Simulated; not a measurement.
# TiF3, PBE +U: a self-consistent calculation at fixed positions

Program: an electronic-structure code (development build), plane waves with its own PAW datasets. The cell is a known structure type with other elements put in, at an estimated volume. It was generated, and needn't be a real material.

## Input

Lengths are in Å, energies in eV and positions fractional. Keys for the starting density, mixing and convergence are left out.

```yaml
crystal:
  lattice:
    - [3.9094546, 0.0, 0.0]
    - [0.0, 3.9094546, 0.0]
    - [0.0, 0.0, 3.9094546]
  symmetry: { detect: false, time_reversal: true }
  atoms:
    - { symbol: Ti, position: [0.0, 0.0, 0.0], spin: 1.0 }
    - { symbol: F, position: [0.5, 0.0, 0.0] }
    - { symbol: F, position: [0.0, 0.5, 0.0] }
    - { symbol: F, position: [0.0, 0.0, 0.5] }
kpoints:
  mp_grid: { grid: [5, 5, 5], shift: [0.0, 0.0, 0.0] }
magnetization:
  spin_polarized: true
scf:
  occupations: { method: fermi_dirac, width: 0.0281 }
hamiltonian:
  pseudopotentials: { kind: paw }
  xc: pbe
  hubbard:
    projectors: all-electron-ortho-atomic
    sites: [{ species: Ti, l: d, u_eff: 6.92 }]
basis:
  ecutwfc: 420
```

## Result

- Free energy: -4926.1533 eV per cell, -1231.5383 eV per atom (its zero depends on the PAW datasets)
- Energy extrapolated to zero smearing: -4926.1533 eV per cell
- Valence electrons: 33
- k-points at the start of the run: 63
- Spin: collinear
- Total spin moment of the cell: about 1.0 μB

Electrons near each atom are the smooth valence density's integral over a sphere (radii in Å: Ti 1.40, F 0.96). The spheres may overlap, only waves up to 11 Å⁻¹ are summed, and the values aren't ionic charges. The spin moments are the program's own, from other spheres that don't overlap.

| Atom | Electrons | Spin moment, μB |
|---|---|---|
| Ti 1 | 11.52 | 0.72 |
| F 2 | 6.80 | 0.00 |
| F 3 | 6.80 | 0.00 |
| F 4 | 6.81 | 0.01 |

Eigenvalues of the Hubbard occupation matrices (spin up; spin down):

- Ti 1 3d: 0.07 0.07 0.16 0.17 0.99; 0.06 0.07 0.07 0.15 0.16

Long-wave Fourier components of the smooth valence density, as its integral over the cell times exp(-iG·r), in electrons:

| h k l | d, Å | Re | Im |
|---|---|---|---|
| 0 0 1 | 3.909 | 14.4 | 0.00 |
| 0 1 0 | 3.909 | 14.5 | 0.00 |
| 1 0 0 | 3.909 | 14.5 | 0.00 |
| 0 1 1 | 2.764 | 1.38 | 0.00 |
| 0 1 -1 | 2.764 | 1.38 | 0.00 |
| 1 0 1 | 2.764 | 1.38 | 0.00 |
| 1 0 -1 | 2.764 | 1.38 | 0.00 |
| 1 1 0 | 2.764 | 1.29 | 0.00 |
| 1 -1 0 | 2.764 | 1.55 | 0.00 |
| 1 1 1 | 2.257 | -8.08 | 0.00 |
| 1 1 -1 | 2.257 | -8.08 | 0.00 |
| 1 -1 1 | 2.257 | -7.95 | 0.00 |
| 1 -1 -1 | 2.257 | -7.95 | 0.00 |
| 0 0 2 | 1.955 | 16.4 | 0.00 |

This state isn't known to be the ground state.
